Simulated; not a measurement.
# Pd2TmSn, ωPBEh: a self-consistent calculation at fixed positions

Program: an electronic-structure code (development build), plane waves with its own PAW datasets. The cell is a known structure type with other elements put in, at an estimated volume. It was generated, and needn't be a real material.

## Input

Lengths are in Å, energies in eV and positions fractional. Keys for the starting density, mixing and convergence are left out.

```yaml
crystal:
  lattice:
    - [0.0, 3.34106, 3.34106]
    - [3.34106, 0.0, 3.34106]
    - [3.34106, 3.34106, 0.0]
  atoms:
    - { symbol: Pd, position: [0.25, 0.25, 0.25], spin: 1.0 }
    - { symbol: Pd, position: [0.75, 0.75, 0.75], spin: 1.0 }
    - { symbol: Tm, position: [0.5, 0.5, 0.5], spin: -2.0 }
    - { symbol: Sn, position: [0.0, 0.0, 0.0] }
kpoints:
  mp_grid: { grid: [3, 3, 3], shift: [0, 0, 0] }
magnetization:
  spin_polarized: true
scf:
  occupations: { method: fermi_dirac }
hamiltonian:
  pseudopotentials: { kind: paw }
  xc: wpbeh
basis:
  ecutwfc: 420
```

## Result

The hybrid ran on the mesh above. Its free energy and density were then corrected to a 5×5×5 mesh, by adding the change that a PBE run showed between the two meshes.

- Free energy: -32877.1727 eV per cell, -8219.2932 eV per atom (its zero depends on the PAW datasets)
- Valence electrons: 73
- Spin: collinear
- Total spin moment of the cell: about -2.3 μB

Electrons near each atom are the smooth valence density's integral over a sphere (radii in Å: Pd 1.40, Tm 1.40, Sn 1.40). The spheres may overlap, only waves up to 11 Å⁻¹ are summed, and the values aren't ionic charges. The spin moments are the program's own, from other spheres that don't overlap.

| Atom | Electrons | Spin moment, μB |
|---|---|---|
| Pd 1 | 17.41 | -0.04 |
| Pd 2 | 17.41 | -0.04 |
| Tm 3 | 20.74 | -2.05 |
| Sn 4 | 12.32 | -0.02 |

Long-wave Fourier components of the smooth valence density, as its integral over the cell times exp(-iG·r), in electrons:

| h k l | d, Å | Re | Im |
|---|---|---|---|
| 0 0 1 | 3.858 | -7.82 | 0.00 |
| 0 1 0 | 3.858 | -7.82 | 0.00 |
| 1 0 0 | 3.858 | -7.82 | 0.00 |
| 1 1 1 | 3.858 | -7.82 | 0.00 |
| 0 1 1 | 3.341 | 0.03 | 0.00 |
| 1 0 1 | 3.341 | 0.04 | 0.00 |
| 1 1 0 | 3.341 | 0.03 | 0.00 |
| 0 1 -1 | 2.362 | 38.1 | 0.00 |
| 1 0 -1 | 2.362 | 38.1 | 0.00 |
| 1 1 2 | 2.362 | 38.1 | 0.00 |
| 1 -1 0 | 2.362 | 38.1 | 0.00 |
| 1 2 1 | 2.362 | 38.0 | 0.00 |
| 2 1 1 | 2.362 | 38.1 | 0.00 |
| 0 1 2 | 2.015 | -6.23 | 0.00 |

This state isn't known to be the ground state. A hybrid can settle in a wrong state on a partly filled d or f shell, so these values are doubtful.
